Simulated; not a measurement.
# GdAl2Si2Mn2V2As2, a composed functional: a self-consistent calculation at fixed positions

Program: an electronic-structure code (development build), plane waves with its own PAW datasets. The cell is a stack of two films. It was generated, and needn't be a real material.

## Input

Lengths are in Å, energies in eV and positions fractional. Keys for the starting density, mixing and convergence are left out.

```yaml
crystal:
  lattice:
    - [3.890449, -0.060587, -0.013262]
    - [0.100524, -6.315614, 0.219235]
    - [-0.028196, -0.280922, 8.332376]
  atoms:
    - { symbol: Gd, position: [0.407189, 0.503052, 0.231114] }
    - { symbol: Al, position: [0.914738, 0.142781, 0.384305] }
    - { symbol: Al, position: [0.917399, 0.858083, 0.079629] }
    - { symbol: Si, position: [0.92715, 0.76097, 0.384237] }
    - { symbol: Si, position: [0.911565, 0.238008, 0.079317] }
    - { symbol: Mn, position: [0.592502, 0.688858, 0.620793] }
    - { symbol: Mn, position: [0.089186, 0.98888, 0.828258] }
    - { symbol: V, position: [0.58678, 0.341402, 0.82894] }
    - { symbol: V, position: [0.098466, 0.340149, 0.625476] }
    - { symbol: As, position: [0.59344, 0.067448, 0.627335] }
    - { symbol: As, position: [0.095616, 0.617694, 0.827046] }
kpoints:
  mp_grid: { grid: [5, 3, 2], shift: [0.5, 0.5, 0.0] }
magnetization:
  spin_polarized: false
scf:
  occupations: { method: fermi_dirac, width: 0.0538 }
  lower_state_search: standard
hamiltonian:
  pseudopotentials: { kind: paw }
  xc: { exchange: r2scan, correlation: pbesol }
basis:
  ecutwfc: 500
```

## Result

- Free energy: -35110.8280 eV per cell, -3191.8935 eV per atom (its zero depends on the PAW datasets)
- Energy extrapolated to zero smearing: -35110.7656 eV per cell
- Valence electrons: 118
- k-points at the start of the run: 16
- Spin: not polarised

Electrons near each atom are the smooth valence density's integral over a sphere (radii in Å: Gd 1.40, Al 1.40, Si 1.40, Mn 1.40, V 1.40, As 1.40). The spheres may overlap, only waves up to 11 Å⁻¹ are summed, and the values aren't ionic charges.

| Atom | Electrons |
|---|---|
| Gd 1 | 15.92 |
| Al 2 | 2.27 |
| Al 3 | 2.21 |
| Si 4 | 3.42 |
| Si 5 | 3.44 |
| Mn 6 | 14.49 |
| Mn 7 | 14.60 |
| V 8 | 12.28 |
| V 9 | 12.27 |
| As 10 | 14.48 |
| As 11 | 14.39 |

Long-wave Fourier components of the smooth valence density, as its integral over the cell times exp(-iG·r), in electrons:

| h k l | d, Å | Re | Im |
|---|---|---|---|
| 0 0 1 | 8.317 | -6.94 | 41.1 |
| 0 1 0 | 6.302 | -14.1 | -2.06 |
| 0 1 1 | 5.197 | -0.87 | 11.1 |
| 0 1 -1 | 4.865 | -5.10 | -12.1 |
| 0 0 2 | 4.159 | -29.5 | -8.35 |
| 1 0 0 | 3.889 | -5.53 | -4.50 |
| 0 1 2 | 3.586 | 8.83 | 0.26 |
| 1 0 -1 | 3.534 | 15.5 | -18.2 |
| 1 0 1 | 3.511 | 8.70 | 0.12 |
| 0 1 -2 | 3.367 | 16.1 | -0.89 |
| 1 1 0 | 3.358 | 10.1 | 10.8 |
| 1 -1 0 | 3.263 | 7.77 | 6.88 |
| 0 2 0 | 3.151 | 11.8 | -8.79 |
| 1 1 1 | 3.146 | 21.5 | 0.08 |

This state isn't known to be the ground state.
